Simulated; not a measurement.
# Te4, HSE06: a self-consistent calculation at fixed positions

Program: an electronic-structure code (development build), plane waves with its own PAW datasets. The cell is a known structure type with other elements put in, at an estimated volume. It was generated, and needn't be a real material.

## Input

Lengths are in Å, energies in eV and positions fractional. Keys for the starting density, mixing and convergence are left out.

```yaml
crystal:
  lattice:
    - [4.030029, 2.403363, 0.0]
    - [4.030029, -2.403363, 0.0]
    - [2.250969, 0.0, -10.43414]
  atoms:
    - { symbol: Te, position: [0.0504, 0.0504, 0.9004] }
    - { symbol: Te, position: [0.9496, 0.9496, 0.0996] }
    - { symbol: Te, position: [0.505, 0.505, 0.4] }
    - { symbol: Te, position: [0.495, 0.495, 0.6] }
kpoints:
  mp_grid: { grid: [3, 3, 1], shift: [0, 0, 0] }
magnetization:
  spin_polarized: false
scf:
  occupations: { method: fermi_dirac }
hamiltonian:
  pseudopotentials: { kind: paw }
  xc: hse06
basis:
  ecutwfc: 420
```

## Result

The hybrid ran on the mesh above. Its free energy and density were then corrected to a 5×5×2 mesh, by adding the change that a PBE run showed between the two meshes.

- Free energy: -27929.1070 eV per cell, -6982.2768 eV per atom (its zero depends on the PAW datasets)
- Valence electrons: 64
- k-points at the start of the run: 4
- Spin: not polarised

Electrons near each atom are the smooth valence density's integral over a sphere (radii in Å: Te 1.40). The spheres may overlap, only waves up to 11 Å⁻¹ are summed, and the values aren't ionic charges.

| Atom | Electrons |
|---|---|
| Te 1 | 14.51 |
| Te 2 | 14.51 |
| Te 3 | 14.49 |
| Te 4 | 14.49 |

Long-wave Fourier components of the smooth valence density, as its integral over the cell times exp(-iG·r), in electrons:

| h k l | d, Å | Re | Im |
|---|---|---|---|
| 0 0 1 | 10.434 | 0.04 | 0.00 |
| 0 0 2 | 5.217 | 16.1 | 0.00 |
| 0 1 0 | 4.103 | -1.15 | 0.00 |
| 1 0 0 | 4.103 | -1.15 | 0.00 |
| 1 1 1 | 3.973 | 3.57 | 0.00 |
| 0 1 1 | 3.970 | 40.6 | 0.00 |
| 1 0 1 | 3.970 | 40.6 | 0.00 |
| 1 1 0 | 3.939 | 41.2 | 0.00 |
| 0 1 -1 | 3.683 | 30.2 | 0.00 |
| 1 0 -1 | 3.683 | 30.2 | 0.00 |
| 1 1 2 | 3.521 | 25.2 | 0.00 |
| 0 0 3 | 3.478 | 0.15 | 0.00 |
| 1 1 -1 | 3.453 | -9.69 | 0.00 |
| 0 1 2 | 3.413 | 5.27 | 0.00 |

This state isn't known to be the ground state.
